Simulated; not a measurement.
# Dy2Br6, a composed functional: a self-consistent calculation at fixed positions

Program: an electronic-structure code (development build), plane waves with its own PAW datasets. The cell is a known structure type with other elements put in, at an estimated volume. It was generated, and needn't be a real material.

## Input

Lengths are in Å, energies in eV and positions fractional. Keys for the starting density, mixing and convergence are left out.

```yaml
crystal:
  lattice:
    - [3.922059, 6.793205, 0.0]
    - [-3.922059, 6.793205, 0.0]
    - [0.0, 0.0, 4.451628]
  atoms:
    - { symbol: Dy, position: [0.3333, 0.3334, 0.25] }
    - { symbol: Dy, position: [0.6666, 0.6667, 0.75] }
    - { symbol: Br, position: [0.3882, 0.9136, 0.25] }
    - { symbol: Br, position: [0.0864, 0.3018, 0.75] }
    - { symbol: Br, position: [0.6982, 0.3882, 0.25] }
    - { symbol: Br, position: [0.6118, 0.0864, 0.75] }
    - { symbol: Br, position: [0.9136, 0.6982, 0.25] }
    - { symbol: Br, position: [0.3018, 0.6118, 0.75] }
kpoints:
  mp_grid: { grid: [3, 3, 4], shift: [0.0, 0.0, 0.5] }
magnetization:
  spin_polarized: false
scf:
  occupations: { method: methfessel_paxton, width: 0.0178 }
  lower_state_search: "off"
hamiltonian:
  pseudopotentials: { kind: paw }
  xc: { exchange: { pbe: 0.3, b88: 0.7 }, correlation: lda }
basis:
  ecutwfc: 420
```

## Result

- Free energy: -38399.0766 eV per cell, -4799.8846 eV per atom (its zero depends on the PAW datasets)
- Energy extrapolated to zero smearing: -38399.0762 eV per cell
- Valence electrons: 82
- k-points at the start of the run: 10
- Spin: not polarised

Electrons near each atom are the smooth valence density's integral over a sphere (radii in Å: Dy 1.40, Br 1.40). The spheres may overlap, only waves up to 11 Å⁻¹ are summed, and the values aren't ionic charges.

| Atom | Electrons |
|---|---|
| Dy 1 | 17.69 |
| Dy 2 | 17.69 |
| Br 3 | 6.12 |
| Br 4 | 6.12 |
| Br 5 | 6.12 |
| Br 6 | 6.12 |
| Br 7 | 6.12 |
| Br 8 | 6.12 |

Long-wave Fourier components of the smooth valence density, as the integral over the cell of the density times exp(-iG·r), in electrons:

| h k l | d, Å | Re | Im |
|---|---|---|---|
| 0 1 0 | 6.793 | -20.3 | 0.01 |
| 1 0 0 | 6.793 | -20.3 | -0.01 |
| 1 1 0 | 6.793 | -20.3 | 0.00 |
| 1 -1 0 | 3.922 | 19.9 | 0.02 |
| 1 2 0 | 3.922 | 19.9 | -0.01 |
| 2 1 0 | 3.922 | 19.9 | 0.01 |
| 0 1 1 | 3.723 | -18.3 | 0.01 |
| 0 1 -1 | 3.723 | 18.3 | -0.01 |
| 1 0 1 | 3.723 | -18.3 | -0.01 |
| 1 0 -1 | 3.723 | 18.3 | 0.01 |
| 1 1 1 | 3.723 | 18.3 | 0.00 |
| 1 1 -1 | 3.723 | -18.3 | 0.00 |
| 0 2 0 | 3.397 | -14.7 | 0.01 |
| 2 0 0 | 3.397 | -14.7 | -0.01 |

A later search on this cell and these settings reached a state 35 meV per atom lower, so the state above isn't the ground state. Spin polarisation was switched off, and a magnetic state may lie much lower.
